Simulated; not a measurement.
# Al2N2LuFe2O4, PBE: a self-consistent calculation at fixed positions

Program: an electronic-structure code (development build), plane waves with its own PAW datasets. The cell is a stack of two films. It was generated, and needn't be a real material.

## Input

Lengths are in Å, energies in eV and positions fractional. Keys for the starting density, mixing and convergence are left out.

```yaml
crystal:
  lattice:
    - [3.240844, -0.114947, -0.06428]
    - [-1.719969, 2.828528, 0.021046]
    - [-0.284133, -0.056627, 14.67259]
  atoms:
    - { symbol: Al, position: [0.942773, 0.727578, 0.096933] }
    - { symbol: Al, position: [0.267753, 0.394995, 0.250281] }
    - { symbol: "N", position: [0.947776, 0.746455, 0.215697] }
    - { symbol: "N", position: [0.268208, 0.383692, 0.058303] }
    - { symbol: Lu, position: [0.737275, 0.296382, 0.954734] }
    - { symbol: Fe, position: [0.057474, 0.959083, 0.724762] }
    - { symbol: Fe, position: [0.730591, 0.295001, 0.538002] }
    - { symbol: O, position: [0.04653, 0.946109, 0.557802] }
    - { symbol: O, position: [0.727495, 0.282337, 0.706671] }
    - { symbol: O, position: [0.058239, 0.959164, 0.877945] }
    - { symbol: O, position: [0.72153, 0.295653, 0.391831] }
kpoints:
  mp_grid: { grid: [7, 6, 2], shift: [0.0, 0.5, 0.0] }
magnetization:
  spin_polarized: true
scf:
  occupations: { method: fermi_dirac }
hamiltonian:
  pseudopotentials: { kind: paw }
  xc: pbe
basis:
  ecutwfc: 420
```

## Result

- Free energy: -27807.3422 eV per cell, -2527.9402 eV per atom (its zero depends on the PAW datasets)
- Energy extrapolated to zero smearing: -27807.2495 eV per cell
- Valence electrons: 97
- k-points at the start of the run: 42
- Spin: collinear
- Total spin moment of the cell: about 0.8 μB

Electrons near each atom are the smooth valence density's integral over a sphere (radii in Å: Al 1.40, N 1.02, Lu 1.40, Fe 1.40, O 0.95). The spheres may overlap, only waves up to 11 Å⁻¹ are summed, and the values aren't ionic charges. The spin moments are the program's own, from other spheres that don't overlap.

| Atom | Electrons | Spin moment, μB |
|---|---|---|
| Al 1 | 3.85 | 0.00 |
| Al 2 | 2.64 | 0.00 |
| N 3 | 5.19 | 0.00 |
| N 4 | 5.13 | 0.00 |
| Lu 5 | 23.56 | 0.00 |
| Fe 6 | 16.02 | -3.13 |
| Fe 7 | 15.98 | 3.23 |
| O 8 | 5.76 | 0.21 |
| O 9 | 5.77 | -0.25 |
| O 10 | 5.72 | -0.03 |
| O 11 | 5.36 | 0.65 |

Long-wave Fourier components of the smooth valence density, as its integral over the cell times exp(-iG·r), in electrons:

| h k l | d, Å | Re | Im |
|---|---|---|---|
| 0 0 1 | 14.664 | 6.16 | 23.3 |
| 0 0 2 | 7.332 | 17.1 | -1.55 |
| 0 0 3 | 4.888 | 9.14 | 12.5 |
| 0 0 4 | 3.666 | 21.7 | 15.1 |
| 0 0 5 | 2.933 | -9.90 | 33.0 |
| 1 -1 0 | 2.882 | -13.7 | -26.8 |
| 1 -1 -1 | 2.845 | -10.0 | 0.83 |
| 1 -1 1 | 2.812 | 8.80 | 4.85 |
| 0 1 0 | 2.766 | 6.05 | -27.7 |
| 0 1 -1 | 2.723 | -12.1 | -16.4 |
| 0 1 1 | 2.713 | 1.61 | 10.6 |
| 1 -1 -2 | 2.710 | -24.6 | 9.03 |
| 1 0 0 | 2.708 | 17.1 | 26.1 |
| 1 0 -1 | 2.681 | 2.36 | -11.2 |

This state isn't known to be the ground state.
